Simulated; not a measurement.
# Sc4Pt4, PBE: a self-consistent calculation at fixed positions

Program: an electronic-structure code (development build), plane waves with its own PAW datasets. The cell is strained, with displaced atoms. It was generated, and needn't be a real material.

## Input

Lengths are in Å, energies in eV and positions fractional. Keys for the starting density, mixing and convergence are left out.

```yaml
crystal:
  lattice:
    - [6.485662, -0.03715, -0.000273]
    - [-0.03715, 6.451548, 0.031078]
    - [-0.000136, 0.015539, 3.133951]
  atoms:
    - { symbol: Sc, position: [0.262234, 0.268144, 0.509615] }
    - { symbol: Sc, position: [0.25731, 0.754802, 0.473211] }
    - { symbol: Sc, position: [0.769226, 0.228321, 0.487592] }
    - { symbol: Sc, position: [0.764635, 0.795261, 0.523161] }
    - { symbol: Pt, position: [0.005826, 0.993137, 0.000368] }
    - { symbol: Pt, position: [0.006767, 0.521323, 0.019158] }
    - { symbol: Pt, position: [0.493094, 0.999829, 0.961698] }
    - { symbol: Pt, position: [0.502933, 0.493329, 0.024096] }
kpoints:
  mp_grid: { grid: [3, 3, 6], shift: [0.5, 0.5, 0.5] }
magnetization:
  spin_polarized: false
scf:
  occupations: { method: fermi_dirac }
  lower_state_search: "off"
hamiltonian:
  pseudopotentials: { kind: paw }
  xc: pbe
basis:
  ecutwfc: 420
```

## Result

- Free energy: -58643.3389 eV per cell, -7330.4174 eV per atom (its zero depends on the PAW datasets)
- Energy extrapolated to zero smearing: -58643.2200 eV per cell
- Valence electrons: 116
- k-points at the start of the run: 27
- Spin: not polarised

Electrons near each atom are the smooth valence density's integral over a sphere (radii in Å: Sc 1.40, Pt 1.40). The spheres may overlap, only waves up to 11 Å⁻¹ are summed, and the values aren't ionic charges.

| Atom | Electrons |
|---|---|
| Sc 1 | 9.87 |
| Sc 2 | 9.94 |
| Sc 3 | 9.83 |
| Sc 4 | 9.99 |
| Pt 5 | 17.29 |
| Pt 6 | 17.10 |
| Pt 7 | 17.20 |
| Pt 8 | 17.07 |

Long-wave Fourier components of the smooth valence density, as its integral over the cell times exp(-iG·r), in electrons:

| h k l | d, Å | Re | Im |
|---|---|---|---|
| 1 0 0 | 6.485 | 0.85 | -1.74 |
| 0 1 0 | 6.451 | 3.32 | 1.96 |
| 1 -1 0 | 4.600 | 0.12 | 0.29 |
| 1 1 0 | 4.548 | 0.95 | 6.53 |
| 2 0 0 | 3.243 | 19.9 | 3.32 |
| 0 2 0 | 3.225 | 20.5 | 2.73 |
| 0 0 1 | 3.134 | 18.7 | -0.66 |
| 2 -1 0 | 2.911 | -2.83 | 0.45 |
| 1 -2 0 | 2.901 | -0.82 | 2.85 |
| 2 1 0 | 2.884 | -1.05 | 3.27 |
| 1 2 0 | 2.875 | -0.82 | -2.79 |
| 0 1 1 | 2.830 | -1.83 | 7.00 |
| 1 0 -1 | 2.822 | 0.77 | 1.12 |
| 1 0 1 | 2.822 | -1.17 | -3.15 |

This state isn't known to be the ground state.
